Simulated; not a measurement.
# CH4, PBE: a self-consistent calculation at fixed positions

Program: an electronic-structure code (development build), plane waves with its own PAW datasets. The system is an isolated atom, molecule or cluster in a periodic box.

## Input

Lengths are in Å, energies in eV and positions fractional. Keys for the starting density, mixing and convergence are left out.

```yaml
crystal:
  lattice:
    - [12.176614, 0.0, 0.0]
    - [0.0, 12.240791, 0.0]
    - [0.0, 0.0, 12.18002]
  atoms:
    - { symbol: C, position: [0.512807625, 0.518824416, 0.517551076] }
    - { symbol: H, position: [0.432184741, 0.507290441, 0.567936132] }
    - { symbol: H, position: [0.553553074, 0.429918847, 0.515548825] }
    - { symbol: H, position: [0.567815259, 0.570081153, 0.549578193] }
    - { symbol: H, position: [0.485391031, 0.538566687, 0.432063868] }
kpoints:
  mp_grid: { grid: [1, 1, 1], shift: [0.0, 0.0, 0.0] }
magnetization:
  spin_polarized: true
scf:
  occupations: { method: fermi_dirac }
hamiltonian:
  pseudopotentials: { kind: paw }
  xc: pbe
total_charge: -1
basis:
  ecutwfc: 420
```

## Result

- Free energy: -316.6510 eV per cell, -63.3302 eV per atom (its zero depends on the PAW datasets)
- Energy extrapolated to zero smearing: -316.5815 eV per cell
- Valence electrons: 9
- k-points at the start of the run: 1
- Spin: collinear, with every site's spin moment under 0.01 μB

Electrons near each atom are the smooth valence density's integral over a sphere (radii in Å: C 1.06, H 0.66). The spheres may overlap, only waves up to 11 Å⁻¹ are summed, and the values aren't ionic charges.

| Atom | Electrons |
|---|---|
| C 1 | 4.49 |
| H 2 | 0.78 |
| H 3 | 0.76 |
| H 4 | 0.99 |
| H 5 | 0.83 |

Long-wave Fourier components of the smooth valence density, as its integral over the cell times exp(-iG·r), in electrons:

| h k l | d, Å | Re | Im |
|---|---|---|---|
| 0 1 0 | 12.241 | -7.55 | 0.74 |
| 0 0 1 | 12.180 | -7.55 | 0.82 |
| 1 0 0 | 12.177 | -7.55 | 0.55 |
| 0 1 1 | 8.634 | 7.03 | -1.44 |
| 0 1 -1 | 8.634 | 7.14 | 0.10 |
| 1 1 0 | 8.633 | 7.07 | -1.16 |
| 1 -1 0 | 8.633 | 7.12 | 0.23 |
| 1 0 1 | 8.611 | 7.03 | -1.28 |
| 1 0 -1 | 8.611 | 7.14 | 0.18 |
| 1 1 1 | 7.043 | -6.56 | 1.76 |
| 1 1 -1 | 7.043 | -6.73 | 0.45 |
| 1 -1 1 | 7.043 | -6.70 | 0.56 |
| 1 -1 -1 | 7.043 | -6.67 | -0.89 |
| 0 2 0 | 6.120 | 6.27 | -1.32 |

This state isn't known to be the ground state.
